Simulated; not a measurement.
# Gd2S2, a composed functional: a self-consistent calculation at fixed positions

Program: an electronic-structure code (development build), plane waves with its own PAW datasets. The cell is a known structure type with other elements put in, at an estimated volume. It was generated, and needn't be a real material.

## Input

Lengths are in Å, energies in eV and positions fractional. Keys for the starting density, mixing and convergence are left out.

```yaml
crystal:
  lattice:
    - [4.20584873, 0.0, 0.0]
    - [0.0, 4.20584873, 0.0]
    - [0.0, 0.0, 6.15713763]
  atoms:
    - { symbol: Gd, position: [0.0, 0.0, 0.0] }
    - { symbol: Gd, position: [0.5, 0.5, 0.0] }
    - { symbol: S, position: [0.0, 0.5, 0.26561] }
    - { symbol: S, position: [0.5, 0.0, 0.73439] }
kpoints:
  mp_grid: { grid: [4, 4, 3], shift: [0.5, 0.5, 0.5] }
magnetization:
  spin_polarized: false
scf:
  occupations: { method: fermi_dirac }
  lower_state_search: standard
hamiltonian:
  pseudopotentials: { kind: paw }
  xc: { exchange: r2scan, correlation: pbesol }
basis:
  ecutwfc: 500
```

## Result

- Free energy: -20521.7461 eV per cell, -5130.4365 eV per atom (its zero depends on the PAW datasets)
- Energy extrapolated to zero smearing: -20521.6885 eV per cell
- Valence electrons: 48
- k-points at the start of the run: 24 (the crystal's symmetry wasn't imposed)
- Spin: not polarised

Electrons near each atom are the smooth valence density's integral over a sphere (radii in Å: Gd 1.40, S 1.32). The spheres may overlap, only waves up to 11 Å⁻¹ are summed, and the values aren't ionic charges.

| Atom | Electrons |
|---|---|
| Gd 1 | 16.19 |
| Gd 2 | 16.19 |
| S 3 | 5.51 |
| S 4 | 5.51 |

Long-wave Fourier components of the smooth valence density, as its integral over the cell times exp(-iG·r), in electrons:

| h k l | d, Å | Re | Im |
|---|---|---|---|
| 0 0 1 | 6.157 | 29.7 | 0.00 |
| 0 1 1 | 3.473 | 0.00 | 6.79 |
| 0 1 -1 | 3.473 | 0.00 | -6.79 |
| 1 0 1 | 3.473 | 0.00 | -6.79 |
| 1 0 -1 | 3.473 | 0.00 | 6.79 |
| 0 0 2 | 3.079 | 16.4 | 0.00 |
| 1 1 0 | 2.974 | 15.8 | 0.00 |
| 1 -1 0 | 2.974 | 15.8 | 0.00 |
| 1 1 1 | 2.678 | 19.4 | 0.00 |
| 1 1 -1 | 2.678 | 19.4 | 0.00 |
| 1 -1 1 | 2.678 | 19.4 | 0.00 |
| 1 -1 -1 | 2.678 | 19.4 | 0.00 |
| 0 1 2 | 2.484 | 0.00 | -0.32 |
| 0 1 -2 | 2.484 | 0.00 | 0.32 |

This state isn't known to be the ground state.
